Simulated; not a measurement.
# K2Zr4In18, r2SCAN: a self-consistent calculation at fixed positions

Program: an electronic-structure code (development build), plane waves with its own PAW datasets. The cell is disordered. It was generated, and needn't be a real material.

## Input

Lengths are in Å, energies in eV and positions fractional. Keys for the starting density, mixing and convergence are left out.

```yaml
crystal:
  lattice:
    - [8.392827, -0.749273, -0.442739]
    - [-0.852496, 8.430458, -0.631127]
    - [-1.84668, 0.258126, 9.72328]
  atoms:
    - { symbol: K, position: [0.728184, 0.826882, 0.196238] }
    - { symbol: K, position: [0.259261, 0.968628, 0.803959] }
    - { symbol: Zr, position: [0.76902, 0.501564, 0.945138] }
    - { symbol: Zr, position: [0.879825, 0.884085, 0.89529] }
    - { symbol: Zr, position: [0.634379, 0.457495, 0.584183] }
    - { symbol: Zr, position: [0.144806, 0.48993, 0.509909] }
    - { symbol: In, position: [0.937856, 0.867368, 0.529176] }
    - { symbol: In, position: [0.450143, 0.731073, 0.382839] }
    - { symbol: In, position: [0.55862, 0.895918, 0.662051] }
    - { symbol: In, position: [0.335815, 0.151222, 0.482131] }
    - { symbol: In, position: [0.390917, 0.392828, 0.283742] }
    - { symbol: In, position: [0.086202, 0.528317, 0.190542] }
    - { symbol: In, position: [0.417392, 0.007733, 0.215734] }
    - { symbol: In, position: [0.412737, 0.336539, 0.963631] }
    - { symbol: In, position: [0.969295, 0.211242, 0.764152] }
    - { symbol: In, position: [0.43894, 0.595166, 0.775709] }
    - { symbol: In, position: [0.783947, 0.481225, 0.323965] }
    - { symbol: In, position: [0.707497, 0.126974, 0.491723] }
    - { symbol: In, position: [0.147722, 0.162632, 0.075373] }
    - { symbol: In, position: [0.655667, 0.132503, 0.903516] }
    - { symbol: In, position: [0.00053, 0.614447, 0.746706] }
    - { symbol: In, position: [0.279934, 0.655969, 0.997162] }
    - { symbol: In, position: [0.138397, 0.851889, 0.326146] }
    - { symbol: In, position: [0.869761, 0.214619, 0.185744] }
kpoints:
  mp_grid: { grid: [3, 2, 2], shift: [0.0, 0.5, 0.5] }
magnetization:
  spin_polarized: false
scf:
  occupations: { method: fermi_dirac }
  lower_state_search: "off"
hamiltonian:
  pseudopotentials: { kind: paw }
  xc: r2scan
basis:
  ecutwfc: 500
```

## Result

- Free energy: -120874.1493 eV per cell, -5036.4229 eV per atom (its zero depends on the PAW datasets)
- Energy extrapolated to zero smearing: -120873.8865 eV per cell
- Valence electrons: 300
- k-points at the start of the run: 6
- Spin: not polarised

Electrons near each atom are the smooth valence density's integral over a sphere (radii in Å: K 1.40, Zr 1.40, In 1.40). The spheres may overlap, only waves up to 11 Å⁻¹ are summed, and the values aren't ionic charges.

| Atom | Electrons |
|---|---|
| K 1 | 7.91 |
| K 2 | 7.92 |
| Zr 3 | 9.81 |
| Zr 4 | 9.81 |
| Zr 5 | 9.76 |
| Zr 6 | 9.72 |
| In 7 | 11.37 |
| In 8 | 11.49 |
| In 9 | 11.49 |
| In 10 | 11.42 |
| In 11 | 11.49 |
| In 12 | 11.56 |
| In 13 | 11.46 |
| In 14 | 11.45 |
| In 15 | 11.36 |
| In 16 | 11.51 |
| In 17 | 11.44 |
| In 18 | 11.42 |
| In 19 | 11.52 |
| In 20 | 11.50 |
| In 21 | 11.53 |
| In 22 | 11.42 |
| In 23 | 11.48 |
| In 24 | 11.45 |

Long-wave Fourier components of the smooth valence density, as its integral over the cell times exp(-iG·r), in electrons:

| h k l | d, Å | Re | Im |
|---|---|---|---|
| 0 0 1 | 9.585 | -1.66 | -8.21 |
| 0 1 0 | 8.328 | -6.49 | -3.48 |
| 1 0 0 | 8.033 | -4.10 | -4.20 |
| 1 0 -1 | 7.086 | 26.6 | -6.05 |
| 0 1 -1 | 6.537 | 2.72 | -16.4 |
| 1 -1 0 | 6.450 | -12.3 | 2.10 |
| 0 1 1 | 6.063 | -13.9 | -10.2 |
| 1 -1 -1 | 5.739 | 13.2 | 0.64 |
| 1 0 1 | 5.517 | -8.96 | -6.19 |
| 1 1 0 | 5.285 | 6.98 | 10.6 |
| 1 1 -1 | 5.109 | 11.6 | -8.65 |
| 1 -1 1 | 5.032 | -2.10 | 12.9 |
| 0 0 2 | 4.793 | -9.14 | 19.1 |
| 1 0 -2 | 4.657 | -10.4 | 14.0 |

This state isn't known to be the ground state.
